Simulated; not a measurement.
# K4Zn2P4, a composed functional: a self-consistent calculation at fixed positions

Program: an electronic-structure code (development build), plane waves with its own PAW datasets. The cell is a known structure type with other elements put in, then strained and with its atoms displaced. It was generated, and needn't be a real material.

## Input

Lengths are in Å, energies in eV and positions fractional. Keys for the starting density, mixing and convergence are left out.

```yaml
crystal:
  lattice:
    - [0.006477, 0.005739, 6.585232]
    - [6.677376, 0.011982, 0.006853]
    - [3.347073, 6.787522, -3.283299]
  atoms:
    - { symbol: K, position: [0.393833, 0.835657, 0.714216] }
    - { symbol: K, position: [0.609454, 0.220013, 0.235997] }
    - { symbol: K, position: [0.150367, 0.554244, 0.284873] }
    - { symbol: K, position: [0.893741, 0.436307, 0.739459] }
    - { symbol: Zn, position: [0.241765, 0.027658, 0.006162] }
    - { symbol: Zn, position: [0.810114, 0.965894, 0.050993] }
    - { symbol: P, position: [0.125615, 0.075129, 0.205589] }
    - { symbol: P, position: [0.859171, 0.866763, 0.777292] }
    - { symbol: P, position: [0.415641, 0.235019, 0.798749] }
    - { symbol: P, position: [0.623731, 0.685961, 0.227849] }
kpoints:
  mp_grid: { grid: [3, 3, 3], shift: [0.0, 0.5, 0.0] }
magnetization:
  spin_polarized: false
scf:
  occupations: { method: fermi_dirac }
  lower_state_search: "off"
hamiltonian:
  pseudopotentials: { kind: paw }
  xc: { exchange: r2scan, correlation: pbesol }
basis:
  ecutwfc: 500
```

## Result

- Free energy: -15891.8121 eV per cell, -1589.1812 eV per atom (its zero depends on the PAW datasets)
- Energy extrapolated to zero smearing: -15891.6318 eV per cell
- Valence electrons: 80
- k-points at the start of the run: 14
- Spin: not polarised

Electrons near each atom are the smooth valence density's integral over a sphere (radii in Å: K 1.40, Zn 1.40, P 1.39). The spheres may overlap, only waves up to 11 Å⁻¹ are summed, and the values aren't ionic charges.

| Atom | Electrons |
|---|---|
| K 1 | 7.87 |
| K 2 | 7.86 |
| K 3 | 7.85 |
| K 4 | 7.85 |
| Zn 5 | 11.38 |
| Zn 6 | 11.32 |
| P 7 | 4.56 |
| P 8 | 4.13 |
| P 9 | 4.26 |
| P 10 | 4.19 |

Long-wave Fourier components of the smooth valence density, as its integral over the cell times exp(-iG·r), in electrons:

| h k l | d, Å | Re | Im |
|---|---|---|---|
| 0 0 1 | 6.784 | 22.0 | -3.95 |
| 0 1 1 | 6.000 | 18.4 | -3.06 |
| 0 1 0 | 5.983 | 17.6 | -0.04 |
| 1 0 0 | 5.928 | 2.17 | -0.98 |
| 1 0 -1 | 5.920 | 3.25 | 1.08 |
| 1 1 0 | 4.693 | -3.40 | -0.61 |
| 1 -1 -1 | 4.684 | 8.38 | 0.91 |
| 1 1 1 | 3.866 | 15.4 | -5.22 |
| 1 -1 -2 | 3.857 | 14.3 | 1.03 |
| 1 1 -1 | 3.853 | -14.4 | 6.05 |
| 1 -1 0 | 3.852 | -4.55 | -3.50 |
| 0 1 2 | 3.751 | 22.1 | -9.04 |
| 0 1 -1 | 3.739 | 23.7 | -1.53 |
| 1 0 1 | 3.731 | 3.82 | 0.21 |

This state isn't known to be the ground state.
